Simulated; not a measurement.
# PrO2, r2SCAN +U with spin-orbit coupling: a self-consistent calculation at fixed positions

Program: an electronic-structure code (development build), plane waves with its own PAW datasets. The cell is a known structure type with other elements put in, at an estimated volume, with no exact symmetry. It was generated, and needn't be a real material.

## Input

Lengths are in Å, energies in eV and positions fractional. Keys for the starting density, mixing and convergence are left out.

```yaml
crystal:
  lattice:
    - [0.0, 2.7369503, 2.7369503]
    - [2.7369503, 0.0, 2.7369503]
    - [2.7369503, 2.7369503, 0.0]
  atoms:
    - { symbol: Pr, position: [0.001176226, 0.008240634, 0.987687689] }
    - { symbol: O, position: [0.286533801, 0.211201229, 0.234066012] }
    - { symbol: O, position: [0.766798255, 0.754380418, 0.707230537] }
kpoints:
  mp_grid: { grid: [6, 6, 6], shift: [0.0, 0.0, 0.0] }
magnetization:
  noncollinear: true
  spin_orbit: true
scf:
  occupations: { method: fermi_dirac, width: 0.0241 }
hamiltonian:
  pseudopotentials: { kind: paw_fr }
  xc: r2scan
  hubbard:
    projectors: all-electron-ortho-atomic
    sites: [{ species: Pr, l: f, u: 7.16, j: 0.66 }]
basis:
  ecutwfc: 500
```

## Result

- Free energy: -8071.5467 eV per cell, -2690.5156 eV per atom (its zero depends on the PAW datasets)
- Energy extrapolated to zero smearing: -8071.5443 eV per cell
- Valence electrons: 25
- k-points at the start of the run: 112
- Spin: spinor wavefunctions, with every site's spin moment under 0.01 μB

Electrons near each atom are the smooth valence density's integral over a sphere (radii in Å: Pr 1.40, O 0.95). The spheres may overlap, only waves up to 11 Å⁻¹ are summed, and the values aren't ionic charges.

| Atom | Electrons |
|---|---|
| Pr 1 | 10.40 |
| O 2 | 5.71 |
| O 3 | 5.70 |

Eigenvalues of the Hubbard occupation matrices (spin and orbital together):

- Pr 1 4f: 0.01 0.01 0.01 0.01 0.01 0.01 0.02 0.02 0.02 0.02 0.07 0.07 0.78 0.78

Long-wave Fourier components of the smooth valence density, as the integral over the cell of the density times exp(-iG·r), in electrons:

| h k l | d, Å | Re | Im |
|---|---|---|---|
| 0 1 0 | 3.160 | 7.18 | -0.16 |
| 1 0 0 | 3.160 | 5.35 | 0.04 |
| 0 0 1 | 3.160 | 5.13 | 0.32 |
| 1 1 1 | 3.160 | 6.02 | 0.13 |
| 0 1 1 | 2.737 | -3.39 | -2.35 |
| 1 0 1 | 2.737 | -3.71 | 0.19 |
| 1 1 0 | 2.737 | -3.74 | 0.22 |
| 0 1 -1 | 1.935 | 7.68 | -0.70 |
| 1 0 -1 | 1.935 | 7.52 | -2.18 |
| 1 1 2 | 1.935 | 7.55 | 1.96 |
| 1 2 1 | 1.935 | 7.62 | 1.25 |
| 1 -1 0 | 1.935 | 7.52 | -1.45 |
| 2 1 1 | 1.935 | 7.85 | -0.23 |
| 0 2 1 | 1.650 | 0.23 | -0.33 |

This state isn't known to be the ground state. An open f shell has many self-consistent states, and a run often ends in a higher one.
